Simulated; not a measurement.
# BiKF6Rb2, a composed functional: a self-consistent calculation at fixed positions

Program: an electronic-structure code (development build), plane waves with its own PAW datasets. The cell is a known structure type with other elements put in, then strained and with its atoms displaced. It was generated, and needn't be a real material.

## Input

Lengths are in Å, energies in eV and positions fractional. Keys for the starting density, mixing and convergence are left out.

```yaml
crystal:
  lattice:
    - [-0.04391, 4.727714, 4.8079]
    - [4.81307, -0.026907, 4.790898]
    - [4.73366, 4.631302, 0.052503]
  atoms:
    - { symbol: Bi, position: [0.013899, 0.034577, 0.975709] }
    - { symbol: K, position: [0.48218, 0.50453, 0.486588] }
    - { symbol: F, position: [0.782301, 0.221158, 0.218591] }
    - { symbol: F, position: [0.261828, 0.751687, 0.220672] }
    - { symbol: F, position: [0.232786, 0.791489, 0.778756] }
    - { symbol: F, position: [0.741604, 0.248514, 0.774388] }
    - { symbol: F, position: [0.229822, 0.264409, 0.774716] }
    - { symbol: F, position: [0.766134, 0.758092, 0.251749] }
    - { symbol: Rb, position: [0.248309, 0.259295, 0.227683] }
    - { symbol: Rb, position: [0.750463, 0.694748, 0.763283] }
kpoints:
  mp_grid: { grid: [3, 3, 4], shift: [0.5, 0.0, 0.5] }
magnetization:
  spin_polarized: false
scf:
  occupations: { method: fermi_dirac }
  lower_state_search: "off"
hamiltonian:
  pseudopotentials: { kind: paw }
  xc:
    exchange: { pbe: { weight: 1.0, kappa: 0.518, mu: 0.1787 } }
    correlation: lda
basis:
  ecutwfc: 420
```

## Result

- Free energy: -25403.6227 eV per cell, -2540.3623 eV per atom (its zero depends on the PAW datasets)
- Energy extrapolated to zero smearing: -25403.6227 eV per cell
- Valence electrons: 84
- k-points at the start of the run: 18
- Spin: not polarised

Electrons near each atom are the smooth valence density's integral over a sphere (radii in Å: Bi 1.40, K 1.40, F 0.96, Rb 1.40). The spheres may overlap, only waves up to 11 Å⁻¹ are summed, and the values aren't ionic charges.

| Atom | Electrons |
|---|---|
| Bi 1 | 12.80 |
| K 2 | 7.96 |
| F 3 | 6.73 |
| F 4 | 6.70 |
| F 5 | 6.71 |
| F 6 | 6.69 |
| F 7 | 6.73 |
| F 8 | 6.66 |
| Rb 9 | 7.42 |
| Rb 10 | 7.43 |

Long-wave Fourier components of the smooth valence density, as its integral over the cell times exp(-iG·r), in electrons:

| h k l | d, Å | Re | Im |
|---|---|---|---|
| 1 0 0 | 5.550 | 7.27 | -1.82 |
| 0 1 0 | 5.522 | 4.25 | -2.66 |
| 1 1 1 | 5.481 | 10.4 | -2.96 |
| 0 0 1 | 5.400 | 11.5 | 1.10 |
| 0 1 1 | 4.794 | 19.4 | -3.91 |
| 1 1 0 | 4.773 | 18.2 | -5.06 |
| 1 0 1 | 4.691 | 18.2 | 0.13 |
| 1 -1 0 | 3.398 | 12.5 | 1.77 |
| 1 2 1 | 3.395 | 12.3 | 4.33 |
| 2 1 1 | 3.371 | 11.5 | 1.29 |
| 1 0 -1 | 3.369 | 12.5 | -2.95 |
| 0 1 -1 | 3.321 | 10.9 | -3.22 |
| 1 1 2 | 3.310 | 12.7 | 1.21 |
| 0 2 1 | 2.907 | -4.66 | -0.81 |

This state isn't known to be the ground state.
